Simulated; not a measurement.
# Cs3Cl6Sc, RPBE: a self-consistent calculation at fixed positions

Program: an electronic-structure code (development build), plane waves with its own PAW datasets. The cell is a known structure type with other elements put in, at an estimated volume, with no exact symmetry. It was generated, and needn't be a real material.

## Input

Lengths are in Å, energies in eV and positions fractional. Keys for the starting density, mixing and convergence are left out.

```yaml
crystal:
  lattice:
    - [0.05350457, 5.57850086, 5.28025978]
    - [5.35095043, 0.0818575, 5.25190685]
    - [5.39475806, 5.59395556, 0.03804987]
  atoms:
    - { symbol: Cs, position: [0.24957, 0.228506, 0.26924] }
    - { symbol: Cs, position: [0.7257, 0.76362, 0.759011] }
    - { symbol: Cs, position: [0.522396, 0.488799, 0.485184] }
    - { symbol: Cl, position: [0.221708, 0.78419, 0.742799] }
    - { symbol: Cl, position: [0.759219, 0.226172, 0.785672] }
    - { symbol: Cl, position: [0.784409, 0.219273, 0.238018] }
    - { symbol: Cl, position: [0.254971, 0.763991, 0.261437] }
    - { symbol: Cl, position: [0.755173, 0.782974, 0.234656] }
    - { symbol: Cl, position: [0.238453, 0.262626, 0.77773] }
    - { symbol: Sc, position: [0.009405, 0.989926, 0.993322] }
kpoints:
  mp_grid: { grid: [3, 3, 3], shift: [0.0, 0.5, 0.0] }
magnetization:
  spin_polarized: false
scf:
  occupations: { method: fermi_dirac, width: 0.0519 }
  lower_state_search: "off"
hamiltonian:
  pseudopotentials: { kind: paw }
  xc: rpbe
basis:
  ecutwfc: 420
```

## Result

- Free energy: -25698.4600 eV per cell, -2569.8460 eV per atom (its zero depends on the PAW datasets)
- Energy extrapolated to zero smearing: -25698.4600 eV per cell
- Valence electrons: 80
- k-points at the start of the run: 14
- Spin: not polarised

Electrons near each atom are the smooth valence density's integral over a sphere (radii in Å: Cs 1.40, Cl 1.28, Sc 1.40). The spheres may overlap, only waves up to 11 Å⁻¹ are summed, and the values aren't ionic charges.

| Atom | Electrons |
|---|---|
| Cs 1 | 6.70 |
| Cs 2 | 6.70 |
| Cs 3 | 6.92 |
| Cl 4 | 6.28 |
| Cl 5 | 6.27 |
| Cl 6 | 6.30 |
| Cl 7 | 6.27 |
| Cl 8 | 6.31 |
| Cl 9 | 6.29 |
| Sc 10 | 9.44 |

Long-wave Fourier components of the smooth valence density, as its integral over the cell times exp(-iG·r), in electrons:

| h k l | d, Å | Re | Im |
|---|---|---|---|
| 1 1 1 | 6.272 | 2.00 | 0.29 |
| 0 0 1 | 6.213 | 4.73 | -0.43 |
| 1 0 0 | 6.192 | 4.65 | 0.29 |
| 0 1 0 | 6.149 | 8.54 | -0.02 |
| 1 0 1 | 5.544 | 14.4 | 2.19 |
| 0 1 1 | 5.346 | 14.2 | -1.32 |
| 1 1 0 | 5.247 | 14.3 | -0.72 |
| 1 1 2 | 3.883 | 11.6 | 0.69 |
| 2 1 1 | 3.834 | 11.4 | 3.58 |
| 1 -1 0 | 3.814 | 11.7 | 0.92 |
| 0 1 -1 | 3.788 | 11.4 | -0.29 |
| 1 2 1 | 3.748 | 11.5 | 2.94 |
| 1 0 -1 | 3.741 | 11.1 | 0.82 |
| 2 1 2 | 3.343 | -0.29 | 0.60 |

This state isn't known to be the ground state.
